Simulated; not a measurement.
# YOs2Ge2, r2SCAN0: a self-consistent calculation at fixed positions

Program: an electronic-structure code (development build), plane waves with its own PAW datasets. The cell is a known structure type with other elements put in, then strained and with its atoms displaced. It was generated, and needn't be a real material.

## Input

Lengths are in Å, energies in eV and positions fractional. Keys for the starting density, mixing and convergence are left out.

```yaml
crystal:
  lattice:
    - [-0.02092, 4.139399, -0.112378]
    - [4.197136, -0.02092, -0.006857]
    - [2.096091, 2.190064, -5.067952]
  atoms:
    - { symbol: "Y", position: [0.962611, 0.997973, 0.02537] }
    - { symbol: Os, position: [0.759681, 0.224116, 0.489188], spin: 2.0 }
    - { symbol: Os, position: [0.259643, 0.726039, 0.520839], spin: 2.0 }
    - { symbol: Ge, position: [0.349513, 0.397115, 0.245231] }
    - { symbol: Ge, position: [0.612368, 0.597767, 0.762064] }
kpoints:
  mp_grid: { grid: [3, 3, 2], shift: [0, 0, 0] }
magnetization:
  spin_polarized: true
scf:
  occupations: { method: fermi_dirac, width: 0.011 }
hamiltonian:
  pseudopotentials: { kind: paw }
  xc: r2scan0
basis:
  ecutwfc: 500
```

## Result

The hybrid ran on the mesh above. Its free energy and density were then corrected to a 5×5×4 mesh, by adding the change that an r2SCAN run showed between the two meshes.

- Free energy: -35252.2776 eV per cell, -7050.4555 eV per atom (its zero depends on the PAW datasets)
- Valence electrons: 71
- k-points at the start of the run: 10
- Spin: collinear
- Total spin moment of the cell: about 0.0 μB

Electrons near each atom are the smooth valence density's integral over a sphere (radii in Å: Y 1.40, Os 1.40, Ge 1.40). The spheres may overlap, only waves up to 11 Å⁻¹ are summed, and the values aren't ionic charges. The spin moments are the program's own, from other spheres that don't overlap.

| Atom | Electrons | Spin moment, μB |
|---|---|---|
| Y 1 | 8.82 | 0.01 |
| Os 2 | 15.16 | 0.03 |
| Os 3 | 15.13 | 0.02 |
| Ge 4 | 13.75 | 0.00 |
| Ge 5 | 13.68 | 0.00 |

Long-wave Fourier components of the smooth valence density, as its integral over the cell times exp(-iG·r), in electrons:

| h k l | d, Å | Re | Im |
|---|---|---|---|
| 0 0 1 | 5.003 | -16.7 | -0.51 |
| 1 0 1 | 3.895 | -7.88 | -1.33 |
| 0 1 1 | 3.875 | -9.63 | -1.21 |
| 0 1 0 | 3.865 | -10.9 | -0.21 |
| 1 0 0 | 3.752 | -8.19 | -0.20 |
| 1 -1 0 | 2.961 | 6.17 | 7.08 |
| 1 1 1 | 2.931 | 6.31 | 1.47 |
| 1 0 2 | 2.666 | 12.0 | 0.80 |
| 0 1 2 | 2.616 | 20.5 | -1.38 |
| 0 1 -1 | 2.607 | 15.4 | 1.41 |
| 1 -1 1 | 2.589 | 23.4 | -3.16 |
| 1 1 2 | 2.574 | 19.0 | 0.18 |
| 1 0 -1 | 2.531 | 14.3 | 3.38 |
| 1 -1 -1 | 2.509 | 15.7 | -1.55 |

This state isn't known to be the ground state.
